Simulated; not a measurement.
# S2Cr, PBE with spin-orbit coupling: a self-consistent calculation at fixed positions

Program: an electronic-structure code (development build), plane waves with its own PAW datasets. The cell is a crystal's, with a point defect. It was generated, and needn't be a real material.

## Input

Lengths are in Å, energies in eV and positions fractional. Keys for the starting density, mixing and convergence are left out.

```yaml
crystal:
  lattice:
    - [1.741475, -3.047513, 0.009629]
    - [-1.704011, 1.017437, 6.098336]
    - [-1.674183, -3.008662, 0.001283]
  atoms:
    - { symbol: S, position: [0.435237, 0.757399, 0.800308] }
    - { symbol: Cr, position: [0.689044, 0.55639, 0.175238], spin: 3, spin_axis: [-0.48624, -0.87382, 0.00037] }
    - { symbol: S, position: [0.194442, 0.382171, 0.912943] }
kpoints:
  mp_grid: { grid: [6, 3, 6], shift: [0.5, 0.5, 0.5] }
magnetization:
  noncollinear: true
  spin_orbit: true
scf:
  occupations: { method: fermi_dirac }
hamiltonian:
  pseudopotentials: { kind: paw_fr }
  xc: pbe
basis:
  ecutwfc: 420
```

## Result

- Free energy: -5182.3719 eV per cell, -1727.4573 eV per atom (its zero depends on the PAW datasets)
- Energy extrapolated to zero smearing: -5182.3270 eV per cell
- Valence electrons: 26
- k-points at the start of the run: 108
- Spin: spinor wavefunctions
- Total spin moment of the cell: about (-0.6, -1.1, 0.0) μB

Electrons near each atom are the smooth valence density's integral over a sphere (radii in Å: S 1.32, Cr 1.40). The spheres may overlap, only waves up to 11 Å⁻¹ are summed, and the values aren't ionic charges. The spin moments are the program's own, under a smooth weight round each atom that overlaps its neighbours', so an atom can show some of a neighbour's spin and they needn't add up to the total.

| Atom | Electrons | Spin moment (x, y, z), μB |
|---|---|---|
| S 1 | 5.47 | 0.00, 0.00, 0.00 |
| Cr 2 | 13.99 | -0.53, -0.95, 0.00 |
| S 3 | 5.60 | -0.02, -0.04, 0.00 |

Long-wave Fourier components of the smooth valence density, as the integral over the cell of the density times exp(-iG·r), in electrons:

| h k l | d, Å | Re | Im |
|---|---|---|---|
| 0 1 0 | 6.104 | -15.0 | 5.90 |
| 0 2 0 | 3.052 | 4.79 | -3.27 |
| 1 0 1 | 2.989 | 8.44 | 2.90 |
| 1 -1 0 | 2.961 | 6.11 | -2.29 |
| 0 0 1 | 2.910 | 7.03 | -4.62 |
| 1 -1 1 | 2.871 | -6.02 | -6.49 |
| 1 0 0 | 2.859 | -4.74 | 5.28 |
| 0 1 1 | 2.803 | -3.81 | 7.54 |
| 1 1 1 | 2.529 | -7.30 | -3.94 |
| 1 -2 0 | 2.504 | -7.30 | 3.87 |
| 0 1 -1 | 2.480 | -6.03 | -5.38 |
| 1 -2 1 | 2.329 | -0.92 | 7.90 |
| 1 1 0 | 2.329 | -0.57 | -8.33 |
| 0 2 1 | 2.293 | -2.92 | -7.39 |

This state isn't known to be the ground state.
